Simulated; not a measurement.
# CdGa2As4, PBE: a self-consistent calculation at fixed positions

Program: an electronic-structure code (development build), plane waves with its own PAW datasets. The cell is a known structure type with other elements put in, then strained and with its atoms displaced. It was generated, and needn't be a real material.

## Input

Lengths are in Å, energies in eV and positions fractional. Keys for the starting density, mixing and convergence are left out.

```yaml
crystal:
  lattice:
    - [-0.002559, 5.375962, -0.002605]
    - [5.395778, -0.002559, 0.004286]
    - [2.692455, 2.689226, -5.184924]
  atoms:
    - { symbol: Cd, position: [0.958118, 0.987061, 0.048702] }
    - { symbol: Ga, position: [0.723154, 0.235797, 0.525677] }
    - { symbol: Ga, position: [0.545949, 0.489716, 0.967011] }
    - { symbol: As, position: [0.465244, 0.452267, 0.713468] }
    - { symbol: As, position: [0.546403, 0.075783, 0.30119] }
    - { symbol: As, position: [0.825818, 0.83871, 0.791329] }
    - { symbol: As, position: [0.093447, 0.58456, 0.322633] }
kpoints:
  mp_grid: { grid: [4, 4, 4], shift: [0.5, 0.0, 0.5] }
magnetization:
  spin_polarized: false
scf:
  occupations: { method: fermi_dirac }
  lower_state_search: "off"
hamiltonian:
  pseudopotentials: { kind: paw }
  xc: pbe
basis:
  ecutwfc: 420
```

## Result

- Free energy: -35238.3939 eV per cell, -5034.0563 eV per atom (its zero depends on the PAW datasets)
- Energy extrapolated to zero smearing: -35238.3216 eV per cell
- Valence electrons: 106
- k-points at the start of the run: 32
- Spin: not polarised

Electrons near each atom are the smooth valence density's integral over a sphere (radii in Å: Cd 1.40, Ga 1.40, As 1.40). The spheres may overlap, only waves up to 11 Å⁻¹ are summed, and the values aren't ionic charges.

| Atom | Electrons |
|---|---|
| Cd 1 | 19.05 |
| Ga 2 | 12.75 |
| Ga 3 | 13.39 |
| As 4 | 14.69 |
| As 5 | 14.19 |
| As 6 | 14.56 |
| As 7 | 14.06 |

Long-wave Fourier components of the smooth valence density, as its integral over the cell times exp(-iG·r), in electrons:

| h k l | d, Å | Re | Im |
|---|---|---|---|
| 0 0 1 | 5.186 | 6.90 | 0.17 |
| 0 1 0 | 4.790 | 1.71 | -2.71 |
| 0 1 1 | 4.784 | 5.78 | 0.73 |
| 1 0 1 | 4.775 | -1.61 | -9.70 |
| 1 0 0 | 4.771 | -4.26 | 23.4 |
| 1 -1 0 | 3.810 | 14.6 | -3.02 |
| 1 1 1 | 3.807 | 18.1 | 10.0 |
| 1 -1 1 | 3.073 | 38.5 | 35.4 |
| 1 1 0 | 3.069 | 22.6 | 35.0 |
| 1 1 2 | 3.068 | 22.9 | -40.3 |
| 1 -1 -1 | 3.068 | 37.9 | -34.0 |
| 0 1 -1 | 2.913 | 10.7 | 21.9 |
| 1 0 2 | 2.909 | 9.43 | 5.82 |
| 0 1 2 | 2.909 | -3.26 | -18.3 |

This state isn't known to be the ground state.
